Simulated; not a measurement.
# Co5Ti4, r2SCAN: a self-consistent calculation at fixed positions

Program: an electronic-structure code (development build), plane waves with its own PAW datasets. The system is an isolated atom, molecule or cluster in a periodic box.

## Input

Lengths are in Å, energies in eV and positions fractional. Keys for the starting density, mixing and convergence are left out.

```yaml
crystal:
  lattice:
    - [15.142729, 0.0, 0.0]
    - [0.0, 15.170049, 0.0]
    - [0.0, 0.0, 15.246753]
  atoms:
    - { symbol: Co, position: [0.491441189, 0.521612212, 0.503029516] }
    - { symbol: Ti, position: [0.478107289, 0.653853975, 0.399268717] }
    - { symbol: Co, position: [0.382339527, 0.527399446, 0.344404618] }
    - { symbol: Ti, position: [0.395254408, 0.397271918, 0.444658621] }
    - { symbol: Ti, position: [0.653229475, 0.471545972, 0.507209943] }
    - { symbol: Co, position: [0.555834771, 0.346146025, 0.453033304] }
    - { symbol: Co, position: [0.346770525, 0.442653212, 0.599088042] }
    - { symbol: Ti, position: [0.44296994, 0.56785233, 0.655595382] }
    - { symbol: Co, position: [0.637831161, 0.60113872, 0.404991049] }
kpoints:
  mp_grid: { grid: [1, 1, 1], shift: [0.0, 0.0, 0.0] }
magnetization:
  spin_polarized: false
scf:
  occupations: { method: gaussian, width: 0.0921 }
  lower_state_search: "off"
hamiltonian:
  pseudopotentials: { kind: paw }
  xc: r2scan
basis:
  ecutwfc: 500
```

## Result

- Free energy: -35646.1212 eV per cell, -3960.6801 eV per atom (its zero depends on the PAW datasets)
- Energy extrapolated to zero smearing: -35646.0712 eV per cell
- Valence electrons: 133
- k-points at the start of the run: 1
- Spin: not polarised

Electrons near each atom are the smooth valence density's integral over a sphere (radii in Å: Co 1.39, Ti 1.40). The spheres may overlap, only waves up to 11 Å⁻¹ are summed, and the values aren't ionic charges.

| Atom | Electrons |
|---|---|
| Co 1 | 16.42 |
| Ti 2 | 10.59 |
| Co 3 | 16.19 |
| Ti 4 | 10.68 |
| Ti 5 | 10.60 |
| Co 6 | 16.17 |
| Co 7 | 16.15 |
| Ti 8 | 10.50 |
| Co 9 | 16.18 |

Long-wave Fourier components of the smooth valence density, as its integral over the cell times exp(-iG·r), in electrons:

| h k l | d, Å | Re | Im |
|---|---|---|---|
| 0 0 1 | 15.247 | -108 | -18.8 |
| 0 1 0 | 15.170 | -110 | 0.66 |
| 1 0 0 | 15.143 | -104 | -10.7 |
| 0 1 1 | 10.754 | 95.8 | 16.4 |
| 0 1 -1 | 10.754 | 82.4 | -8.42 |
| 1 0 1 | 10.744 | 92.1 | 18.5 |
| 1 0 -1 | 10.744 | 77.8 | -12.4 |
| 1 1 0 | 10.717 | 79.6 | 10.7 |
| 1 -1 0 | 10.717 | 89.9 | 13.7 |
| 1 1 1 | 8.768 | -72.8 | -16.9 |
| 1 1 -1 | 8.768 | -55.4 | 2.02 |
| 1 -1 1 | 8.768 | -75.0 | -12.5 |
| 1 -1 -1 | 8.768 | -71.8 | 8.18 |
| 0 0 2 | 7.623 | 53.2 | 29.1 |

This state isn't known to be the ground state.
